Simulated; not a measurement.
# FeBr2, r2SCAN: a self-consistent calculation at fixed positions

Program: an electronic-structure code (development build), plane waves with its own PAW datasets. The cell is a known structure type with other elements put in, then strained and with its atoms displaced. It was generated, and needn't be a real material.

## Input

Lengths are in Å, energies in eV and positions fractional. Keys for the starting density, mixing and convergence are left out.

```yaml
crystal:
  lattice:
    - [1.790534, 3.007954, 0.010067]
    - [-1.780939, 3.002414, -0.014396]
    - [-1.743, 0.994752, 5.942179]
  atoms:
    - { symbol: Fe, position: [0.945197, 0.005384, 0.021272] }
    - { symbol: Br, position: [0.253827, 0.40049, 0.724977] }
    - { symbol: Br, position: [0.792631, 0.466335, 0.248325] }
kpoints:
  mp_grid: { grid: [6, 6, 3], shift: [0.0, 0.0, 0.5] }
magnetization:
  spin_polarized: false
scf:
  occupations: { method: fermi_dirac }
  lower_state_search: "off"
hamiltonian:
  pseudopotentials: { kind: paw }
  xc: r2scan
basis:
  ecutwfc: 500
```

## Result

- Free energy: -10071.6181 eV per cell, -3357.2060 eV per atom (its zero depends on the PAW datasets)
- Energy extrapolated to zero smearing: -10071.6149 eV per cell
- Valence electrons: 30
- k-points at the start of the run: 56
- Spin: not polarised

Electrons near each atom are the smooth valence density's integral over a sphere (radii in Å: Fe 1.40, Br 1.40). The spheres may overlap, only waves up to 11 Å⁻¹ are summed, and the values aren't ionic charges.

| Atom | Electrons |
|---|---|
| Fe 1 | 15.54 |
| Br 2 | 6.11 |
| Br 3 | 6.27 |

Long-wave Fourier components of the smooth valence density, as the integral over the cell of the density times exp(-iG·r), in electrons:

| h k l | d, Å | Re | Im |
|---|---|---|---|
| 0 0 1 | 5.955 | 13.5 | -1.93 |
| 1 0 0 | 3.035 | 11.5 | 3.77 |
| 0 1 1 | 3.015 | 12.6 | -1.18 |
| 0 0 2 | 2.977 | 5.45 | -4.03 |
| 1 1 0 | 2.964 | 9.05 | 2.98 |
| 0 1 0 | 2.911 | 6.44 | -2.55 |
| 1 0 -1 | 2.897 | 4.71 | 6.45 |
| 1 1 1 | 2.847 | 6.47 | 0.27 |
| 1 0 1 | 2.546 | 13.9 | 1.94 |
| 0 1 2 | 2.513 | 12.7 | -1.17 |
| 1 1 -1 | 2.495 | 12.6 | 5.06 |
| 0 1 -1 | 2.341 | 9.22 | 0.77 |
| 1 0 -2 | 2.318 | 7.83 | 5.59 |
| 1 1 2 | 2.298 | 10.8 | 0.93 |

This state isn't known to be the ground state. Spin polarisation was switched off, and a magnetic state may lie much lower.
